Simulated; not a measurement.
# FeAl15N16, PBE +U: a self-consistent calculation at fixed positions

Program: an electronic-structure code (development build), plane waves with its own PAW datasets. The cell is a slab in vacuum. It was generated, and needn't be a real material.

## Input

Lengths are in Å, energies in eV and positions fractional. Keys for the starting density, mixing and convergence are left out.

```yaml
crystal:
  lattice:
    - [12.57449734, 0.0, 0.0]
    - [-6.28724867, 10.88983414, 0.0]
    - [0.0, 0.0, 12.0]
  atoms:
    - { symbol: Fe, position: [0.0, 0.0, 0.5], spin: 4.0 }
    - { symbol: Al, position: [0.0, 0.25, 0.5] }
    - { symbol: Al, position: [0.0, 0.5, 0.5] }
    - { symbol: Al, position: [0.0, 0.75, 0.5] }
    - { symbol: Al, position: [0.25, 0.0, 0.5] }
    - { symbol: Al, position: [0.25, 0.25, 0.5] }
    - { symbol: Al, position: [0.25, 0.5, 0.5] }
    - { symbol: Al, position: [0.25, 0.75, 0.5] }
    - { symbol: Al, position: [0.5, 0.0, 0.5] }
    - { symbol: Al, position: [0.5, 0.25, 0.5] }
    - { symbol: Al, position: [0.5, 0.5, 0.5] }
    - { symbol: Al, position: [0.5, 0.75, 0.5] }
    - { symbol: Al, position: [0.75, 0.0, 0.5] }
    - { symbol: Al, position: [0.75, 0.25, 0.5] }
    - { symbol: Al, position: [0.75, 0.5, 0.5] }
    - { symbol: Al, position: [0.75, 0.75, 0.5] }
    - { symbol: "N", position: [0.083333333, 0.166666667, 0.5] }
    - { symbol: "N", position: [0.083333333, 0.416666667, 0.5] }
    - { symbol: "N", position: [0.083333333, 0.666666667, 0.5] }
    - { symbol: "N", position: [0.083333333, 0.916666667, 0.5] }
    - { symbol: "N", position: [0.333333333, 0.166666667, 0.5] }
    - { symbol: "N", position: [0.333333333, 0.416666667, 0.5] }
    - { symbol: "N", position: [0.333333333, 0.666666667, 0.5] }
    - { symbol: "N", position: [0.333333333, 0.916666667, 0.5] }
    - { symbol: "N", position: [0.583333333, 0.166666667, 0.5] }
    - { symbol: "N", position: [0.583333333, 0.416666667, 0.5] }
    - { symbol: "N", position: [0.583333333, 0.666666667, 0.5] }
    - { symbol: "N", position: [0.583333333, 0.916666667, 0.5] }
    - { symbol: "N", position: [0.833333333, 0.166666667, 0.5] }
    - { symbol: "N", position: [0.833333333, 0.416666667, 0.5] }
    - { symbol: "N", position: [0.833333333, 0.666666667, 0.5] }
    - { symbol: "N", position: [0.833333333, 0.916666667, 0.5] }
kpoints:
  mp_grid: { grid: [2, 2, 1], shift: [0.0, 0.0, 0.0] }
magnetization:
  spin_polarized: true
scf:
  occupations: { method: fermi_dirac }
hamiltonian:
  pseudopotentials: { kind: paw }
  xc: pbe
  hubbard:
    projectors: all-electron-ortho-atomic
    sites: [{ species: Fe, l: d, u_eff: 5.05 }]
basis:
  ecutwfc: 420
total_charge: 1
```

## Result

- Free energy: -18705.7957 eV per cell, -584.5561 eV per atom (its zero depends on the PAW datasets)
- Energy extrapolated to zero smearing: -18705.6471 eV per cell
- Valence electrons: 140
- k-points at the start of the run: 2
- Spin: collinear
- Total spin moment of the cell: about 4.4 μB

Electrons near each atom are the smooth valence density's integral over a sphere (radii in Å: Fe 1.40, Al 1.40, N 1.02). The spheres may overlap, only waves up to 11 Å⁻¹ are summed, and the values aren't ionic charges. The spin moments are the program's own, from other spheres that don't overlap.

| Atom | Electrons | Spin moment, μB |
|---|---|---|
| Fe 1 | 16.26 | 3.40 |
| Al 2 | 3.29 | 0.01 |
| Al 3 | 3.29 | 0.00 |
| Al 4 | 3.29 | 0.01 |
| Al 5 | 3.29 | 0.01 |
| Al 6 | 3.29 | 0.01 |
| Al 7 | 3.30 | 0.00 |
| Al 8 | 3.30 | 0.00 |
| Al 9 | 3.29 | 0.00 |
| Al 10 | 3.30 | 0.00 |
| Al 11 | 3.29 | 0.00 |
| Al 12 | 3.30 | 0.00 |
| Al 13 | 3.29 | 0.01 |
| Al 14 | 3.30 | 0.00 |
| Al 15 | 3.30 | 0.00 |
| Al 16 | 3.29 | 0.01 |
| N 17 | 5.09 | 0.06 |
| N 18 | 5.08 | -0.01 |
| N 19 | 5.08 | -0.01 |
| N 20 | 5.09 | 0.06 |
| N 21 | 5.08 | -0.01 |
| N 22 | 5.08 | -0.01 |
| N 23 | 5.08 | -0.01 |
| N 24 | 5.08 | -0.01 |
| N 25 | 5.08 | -0.01 |
| N 26 | 5.08 | -0.01 |
| N 27 | 5.08 | -0.01 |
| N 28 | 5.08 | -0.01 |
| N 29 | 5.08 | -0.01 |
| N 30 | 5.08 | -0.01 |
| N 31 | 5.08 | -0.01 |
| N 32 | 5.09 | 0.06 |

Eigenvalues of the Hubbard occupation matrices (spin up; spin down):

- Fe 1 3d: 0.96 0.96 0.98 0.99 0.99; 0.07 0.22 0.22 0.28 0.28

Long-wave Fourier components of the smooth valence density, as its integral over the cell times exp(-iG·r), in electrons:

| h k l | d, Å | Re | Im |
|---|---|---|---|
| 0 0 1 | 12.000 | -134 | 0.00 |
| 0 1 0 | 10.890 | 12.8 | -0.01 |
| 1 0 0 | 10.890 | 12.8 | 0.01 |
| 1 -1 0 | 10.890 | 12.8 | -0.01 |
| 0 1 1 | 8.064 | -12.6 | 0.01 |
| 0 1 -1 | 8.064 | -12.6 | 0.01 |
| 1 0 1 | 8.064 | -12.6 | -0.01 |
| 1 0 -1 | 8.064 | -12.6 | -0.01 |
| 1 -1 1 | 8.064 | -12.6 | 0.01 |
| 1 -1 -1 | 8.064 | -12.6 | 0.01 |
| 1 1 0 | 6.287 | 12.4 | 0.00 |
| 1 -2 0 | 6.287 | 12.4 | 0.00 |
| 2 -1 0 | 6.287 | 12.4 | 0.00 |
| 0 0 2 | 6.000 | 118 | 0.00 |

This state isn't known to be the ground state.
